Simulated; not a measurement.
# Pd2LaAl3, PBE: a self-consistent calculation at fixed positions

Program: an electronic-structure code (development build), plane waves with its own PAW datasets. The cell is strained, with displaced atoms. It was generated, and needn't be a real material.

## Input

Lengths are in Å, energies in eV and positions fractional. Keys for the starting density, mixing and convergence are left out.

```yaml
crystal:
  lattice:
    - [5.411754, -0.006504, 0.016365]
    - [-2.71151, 4.704948, -0.010737]
    - [0.012558, -0.002263, 4.171498]
  atoms:
    - { symbol: Pd, position: [0.300001, 0.676902, 0.001064], spin: 1, spin_axis: [-0.28741, 0.46521, -0.83724] }
    - { symbol: Pd, position: [0.728685, 0.340419, 0.988785], spin: 1, spin_axis: [0.75808, 0.4808, -0.44061] }
    - { symbol: La, position: [0.025506, 0.021795, 0.01321] }
    - { symbol: Al, position: [0.504161, 0.032581, 0.477337] }
    - { symbol: Al, position: [0.504193, 0.51182, 0.544479] }
    - { symbol: Al, position: [0.982892, 0.521045, 0.532745] }
kpoints:
  mp_grid: { grid: [4, 4, 4], shift: [0.0, 0.5, 0.0] }
magnetization:
  noncollinear: true
  spin_orbit: false
scf:
  occupations: { method: methfessel_paxton, width: 0.0576 }
hamiltonian:
  pseudopotentials: { kind: paw }
  xc: pbe
basis:
  ecutwfc: 420
```

## Result

- Free energy: -21812.1996 eV per cell, -3635.3666 eV per atom (its zero depends on the PAW datasets)
- Energy extrapolated to zero smearing: -21812.1996 eV per cell
- Valence electrons: 56
- k-points at the start of the run: 32
- Spin: spinor wavefunctions, with every site's spin moment under 0.01 μB

Electrons near each atom are the smooth valence density's integral over a sphere (radii in Å: Pd 1.40, La 1.40, Al 1.40). The spheres may overlap, only waves up to 11 Å⁻¹ are summed, and the values aren't ionic charges.

| Atom | Electrons |
|---|---|
| Pd 1 | 17.56 |
| Pd 2 | 17.67 |
| La 3 | 8.29 |
| Al 4 | 2.36 |
| Al 5 | 2.24 |
| Al 6 | 2.66 |

Long-wave Fourier components of the smooth valence density, as the integral over the cell of the density times exp(-iG·r), in electrons:

| h k l | d, Å | Re | Im |
|---|---|---|---|
| 0 1 0 | 4.702 | -9.33 | -0.16 |
| 1 -1 0 | 4.695 | -16.6 | 0.01 |
| 1 0 0 | 4.686 | -1.26 | -0.27 |
| 0 0 1 | 4.171 | 30.9 | 0.86 |
| 1 -1 1 | 3.127 | -12.3 | 0.01 |
| 1 0 1 | 3.123 | -1.52 | -0.72 |
| 0 1 -1 | 3.122 | -7.68 | 1.29 |
| 0 1 1 | 3.119 | -6.29 | -1.08 |
| 1 -1 -1 | 3.110 | -13.5 | 1.66 |
| 1 0 -1 | 3.108 | 0.46 | 0.06 |
| 1 -2 0 | 2.715 | 23.2 | 0.69 |
| 1 1 0 | 2.709 | 23.0 | -3.86 |
| 2 -1 0 | 2.706 | 20.2 | -2.87 |
| 0 2 0 | 2.351 | -7.06 | 0.36 |

This state isn't known to be the ground state.
